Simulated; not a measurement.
# RbHgB3, PBE: a self-consistent calculation at fixed positions

Program: an electronic-structure code (development build), plane waves with its own PAW datasets. The cell is a known structure type with other elements put in, at an estimated volume. It was generated, and needn't be a real material.

## Input

Lengths are in Å, energies in eV and positions fractional. Keys for the starting density, mixing and convergence are left out.

```yaml
crystal:
  lattice:
    - [4.23647, 0.0, 0.0]
    - [0.0, 4.23647, 0.0]
    - [0.0, 0.0, 4.23647]
  atoms:
    - { symbol: Rb, position: [0.0, 0.0, 0.0] }
    - { symbol: Hg, position: [0.5, 0.5, 0.5] }
    - { symbol: B, position: [0.0, 0.5, 0.5] }
    - { symbol: B, position: [0.5, 0.0, 0.5] }
    - { symbol: B, position: [0.5, 0.5, 0.0] }
kpoints:
  mp_grid: { grid: [4, 4, 4], shift: [0.0, 0.0, 0.0] }
magnetization:
  spin_polarized: false
scf:
  occupations: { method: fermi_dirac }
  lower_state_search: "off"
hamiltonian:
  pseudopotentials: { kind: paw }
  xc: pbe
basis:
  ecutwfc: 420
```

## Result

- Free energy: -17536.6283 eV per cell, -3507.3257 eV per atom (its zero depends on the PAW datasets)
- Energy extrapolated to zero smearing: -17536.5532 eV per cell
- Valence electrons: 38
- k-points at the start of the run: 10
- Spin: not polarised

Electrons near each atom are the smooth valence density's integral over a sphere (radii in Å: Rb 1.40, Hg 1.40, B 1.15). The spheres may overlap, only waves up to 11 Å⁻¹ are summed, and the values aren't ionic charges.

| Atom | Electrons |
|---|---|
| Rb 1 | 7.64 |
| Hg 2 | 19.45 |
| B 3 | 2.57 |
| B 4 | 2.57 |
| B 5 | 2.57 |

Long-wave Fourier components of the smooth valence density, as its integral over the cell times exp(-iG·r), in electrons:

| h k l | d, Å | Re | Im |
|---|---|---|---|
| 0 0 1 | 4.237 | -11.5 | 0.00 |
| 0 1 0 | 4.237 | -11.5 | 0.00 |
| 1 0 0 | 4.237 | -11.5 | 0.00 |
| 0 1 1 | 2.996 | 15.2 | 0.00 |
| 0 1 -1 | 2.996 | 15.2 | 0.00 |
| 1 0 1 | 2.996 | 15.2 | 0.00 |
| 1 0 -1 | 2.996 | 15.2 | 0.00 |
| 1 1 0 | 2.996 | 15.2 | 0.00 |
| 1 -1 0 | 2.996 | 15.2 | 0.00 |
| 1 1 1 | 2.446 | -4.67 | 0.00 |
| 1 1 -1 | 2.446 | -4.67 | 0.00 |
| 1 -1 1 | 2.446 | -4.67 | 0.00 |
| 1 -1 -1 | 2.446 | -4.67 | 0.00 |
| 0 0 2 | 2.118 | 12.1 | 0.00 |

This state isn't known to be the ground state.
